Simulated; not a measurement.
# S4NbMo2, BLYP: a self-consistent calculation at fixed positions

Program: an electronic-structure code (development build), plane waves with its own PAW datasets. The cell is a known structure type with other elements put in, then strained and with its atoms displaced. It was generated, and needn't be a real material.

## Input

Lengths are in Å, energies in eV and positions fractional. Keys for the starting density, mixing and convergence are left out.

```yaml
crystal:
  lattice:
    - [-0.002727, 3.293658, -0.01859]
    - [6.009997, -0.005013, -0.03699]
    - [-2.67086, 1.682563, -5.791349]
  atoms:
    - { symbol: S, position: [0.379753, 0.967082, 0.260167] }
    - { symbol: S, position: [0.618145, 0.033826, 0.736757] }
    - { symbol: Nb, position: [0.003289, 0.001016, 0.003928] }
    - { symbol: S, position: [0.898143, 0.460733, 0.212296] }
    - { symbol: S, position: [0.089838, 0.543216, 0.785657] }
    - { symbol: Mo, position: [0.273632, 0.691022, 0.483431] }
    - { symbol: Mo, position: [0.745935, 0.31143, 0.508047] }
kpoints:
  mp_grid: { grid: [6, 4, 3], shift: [0.0, 0.0, 0.5] }
magnetization:
  spin_polarized: false
scf:
  occupations: { method: fermi_dirac }
  lower_state_search: "off"
hamiltonian:
  pseudopotentials: { kind: paw }
  xc: blyp
basis:
  ecutwfc: 420
```

## Result

- Free energy: -18134.0877 eV per cell, -2590.5840 eV per atom (its zero depends on the PAW datasets)
- Energy extrapolated to zero smearing: -18134.0186 eV per cell
- Valence electrons: 65
- k-points at the start of the run: 38
- Spin: not polarised

Electrons near each atom are the smooth valence density's integral over a sphere (radii in Å: S 1.32, Nb 1.40, Mo 1.40). The spheres may overlap, only waves up to 11 Å⁻¹ are summed, and the values aren't ionic charges.

| Atom | Electrons |
|---|---|
| S 1 | 5.69 |
| S 2 | 5.64 |
| Nb 3 | 11.71 |
| S 4 | 5.68 |
| S 5 | 5.64 |
| Mo 6 | 12.85 |
| Mo 7 | 12.84 |

Long-wave Fourier components of the smooth valence density, as its integral over the cell times exp(-iG·r), in electrons:

| h k l | d, Å | Re | Im |
|---|---|---|---|
| 0 0 1 | 5.798 | -11.1 | -0.88 |
| 0 1 0 | 5.472 | 2.02 | 0.08 |
| 0 1 -1 | 5.194 | 14.6 | -0.02 |
| 0 1 1 | 3.348 | 13.2 | -0.08 |
| 1 0 1 | 3.178 | 8.04 | -0.22 |
| 1 0 0 | 3.159 | 6.26 | 0.09 |
| 0 1 -2 | 3.159 | 3.68 | 0.53 |
| 0 2 -1 | 2.999 | 14.7 | -0.33 |
| 0 0 2 | 2.899 | 11.8 | 0.31 |
| 1 -1 1 | 2.890 | 15.4 | -0.82 |
| 1 1 0 | 2.884 | 14.7 | -1.26 |
| 0 2 0 | 2.736 | 4.07 | -0.04 |
| 1 1 1 | 2.625 | -13.3 | 0.06 |
| 1 -1 0 | 2.608 | -13.1 | 0.34 |

This state isn't known to be the ground state.
